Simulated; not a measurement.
# S2, a composed functional: a self-consistent calculation at fixed positions

Program: an electronic-structure code (development build), plane waves with its own PAW datasets. The system is an isolated atom, molecule or cluster in a periodic box.

## Input

Lengths are in Å, energies in eV and positions fractional. Keys for the starting density, mixing and convergence are left out.

```yaml
crystal:
  lattice:
    - [10.163576, 0.0, 0.0]
    - [0.0, 9.153424, 0.0]
    - [0.0, 0.0, 11.391068]
  atoms:
    - { symbol: S, position: [0.822772, 0.520517, 0.083771] }
    - { symbol: S, position: [0.65166, 0.491454, 0.030189] }
kpoints:
  mp_grid: { grid: [1, 1, 1], shift: [0.0, 0.0, 0.0] }
magnetization:
  spin_polarized: false
scf:
  occupations: { method: fermi_dirac }
  lower_state_search: "off"
hamiltonian:
  pseudopotentials: { kind: paw }
  xc: { exchange: { rpbe: 0.26, rpw86: 0.74 }, correlation: lyp }
basis:
  ecutwfc: 420
```

## Result

- Free energy: -1828.1914 eV per cell, -914.0957 eV per atom (its zero depends on the PAW datasets)
- Energy extrapolated to zero smearing: -1828.0527 eV per cell
- Valence electrons: 12
- k-points at the start of the run: 1
- Spin: not polarised

Electrons near each atom are the smooth valence density's integral over a sphere (radii in Å: S 1.32). The spheres may overlap, only waves up to 11 Å⁻¹ are summed, and the values aren't ionic charges.

| Atom | Electrons |
|---|---|
| S 1 | 5.39 |
| S 2 | 5.39 |

Long-wave Fourier components of the smooth valence density, as its integral over the cell times exp(-iG·r), in electrons:

| h k l | d, Å | Re | Im |
|---|---|---|---|
| 0 0 1 | 11.391 | 10.4 | -3.89 |
| 1 0 0 | 10.164 | -0.77 | 9.52 |
| 0 1 0 | 9.153 | -10.8 | 0.41 |
| 1 0 1 | 7.584 | 2.18 | 7.66 |
| 1 0 -1 | 7.584 | -4.12 | 8.80 |
| 0 1 1 | 7.135 | -9.12 | 3.81 |
| 0 1 -1 | 7.135 | -9.67 | -3.21 |
| 1 1 0 | 6.802 | 0.35 | -8.17 |
| 1 -1 0 | 6.802 | 1.07 | -9.03 |
| 1 1 1 | 5.840 | -2.07 | -6.33 |
| 1 1 -1 | 5.840 | 3.31 | -7.82 |
| 1 -1 1 | 5.840 | -1.85 | -7.54 |
| 1 -1 -1 | 5.840 | 4.17 | -8.08 |
| 0 0 2 | 5.696 | 6.66 | -5.80 |

This state isn't known to be the ground state.
